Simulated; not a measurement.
# BNa3F8, r2SCAN: a self-consistent calculation at fixed positions

Program: an electronic-structure code (development build), plane waves with its own PAW datasets. The cell is a known structure type with other elements put in, at an estimated volume. It was generated, and needn't be a real material.

## Input

Lengths are in Å, energies in eV and positions fractional. Keys for the starting density, mixing and convergence are left out.

```yaml
crystal:
  lattice:
    - [0.0, 5.363442, 0.0]
    - [5.363442, 0.0, 0.0]
    - [2.681721, 2.681721, -5.355631]
  atoms:
    - { symbol: B, position: [0.0, 0.0, 0.0] }
    - { symbol: Na, position: [0.75, 0.25, 0.5] }
    - { symbol: Na, position: [0.25, 0.75, 0.5] }
    - { symbol: F, position: [0.3489, 0.3489, 0.7748] }
    - { symbol: F, position: [0.3489, 0.8763, 0.7748] }
    - { symbol: F, position: [0.8763, 0.8763, 0.7748] }
    - { symbol: F, position: [0.8763, 0.3489, 0.7748] }
    - { symbol: F, position: [0.6511, 0.1237, 0.2252] }
    - { symbol: F, position: [0.6511, 0.6511, 0.2252] }
    - { symbol: F, position: [0.1237, 0.6511, 0.2252] }
    - { symbol: F, position: [0.1237, 0.1237, 0.2252] }
    - { symbol: Na, position: [0.5, 0.5, 0.0] }
kpoints:
  mp_grid: { grid: [4, 4, 4], shift: [0.0, 0.0, 0.5] }
magnetization:
  spin_polarized: false
scf:
  occupations: { method: fermi_dirac }
  lower_state_search: "off"
hamiltonian:
  pseudopotentials: { kind: paw }
  xc: r2scan
basis:
  ecutwfc: 500
```

## Result

- Free energy: -11095.6625 eV per cell, -924.6385 eV per atom (its zero depends on the PAW datasets)
- Energy extrapolated to zero smearing: -11095.4539 eV per cell
- Valence electrons: 86
- k-points at the start of the run: 11
- Spin: not polarised

Electrons near each atom are the smooth valence density's integral over a sphere (radii in Å: B 1.15, Na 1.40, F 0.96). The spheres may overlap, only waves up to 11 Å⁻¹ are summed, and the values aren't ionic charges.

| Atom | Electrons |
|---|---|
| B 1 | 1.52 |
| Na 2 | 8.31 |
| Na 3 | 8.31 |
| F 4 | 6.56 |
| F 5 | 6.56 |
| F 6 | 6.56 |
| F 7 | 6.56 |
| F 8 | 6.56 |
| F 9 | 6.56 |
| F 10 | 6.56 |
| F 11 | 6.56 |
| Na 12 | 8.41 |

Long-wave Fourier components of the smooth valence density, as its integral over the cell times exp(-iG·r), in electrons:

| h k l | d, Å | Re | Im |
|---|---|---|---|
| 0 0 1 | 5.356 | 2.14 | 0.00 |
| 0 1 0 | 4.796 | -2.69 | 0.00 |
| 0 1 1 | 4.796 | -2.69 | 0.00 |
| 1 0 0 | 4.796 | -2.69 | 0.00 |
| 1 0 1 | 4.796 | -2.69 | 0.00 |
| 1 1 1 | 3.792 | -5.72 | 0.00 |
| 1 -1 0 | 3.792 | -5.72 | 0.00 |
| 1 1 0 | 3.095 | 21.2 | 0.00 |
| 1 1 2 | 3.095 | 21.2 | 0.00 |
| 1 -1 1 | 3.095 | 21.2 | 0.00 |
| 1 -1 -1 | 3.095 | 21.2 | 0.00 |
| 0 1 2 | 2.972 | -7.88 | 0.00 |
| 0 1 -1 | 2.972 | -7.88 | 0.00 |
| 1 0 2 | 2.972 | -7.88 | 0.00 |

This state isn't known to be the ground state.
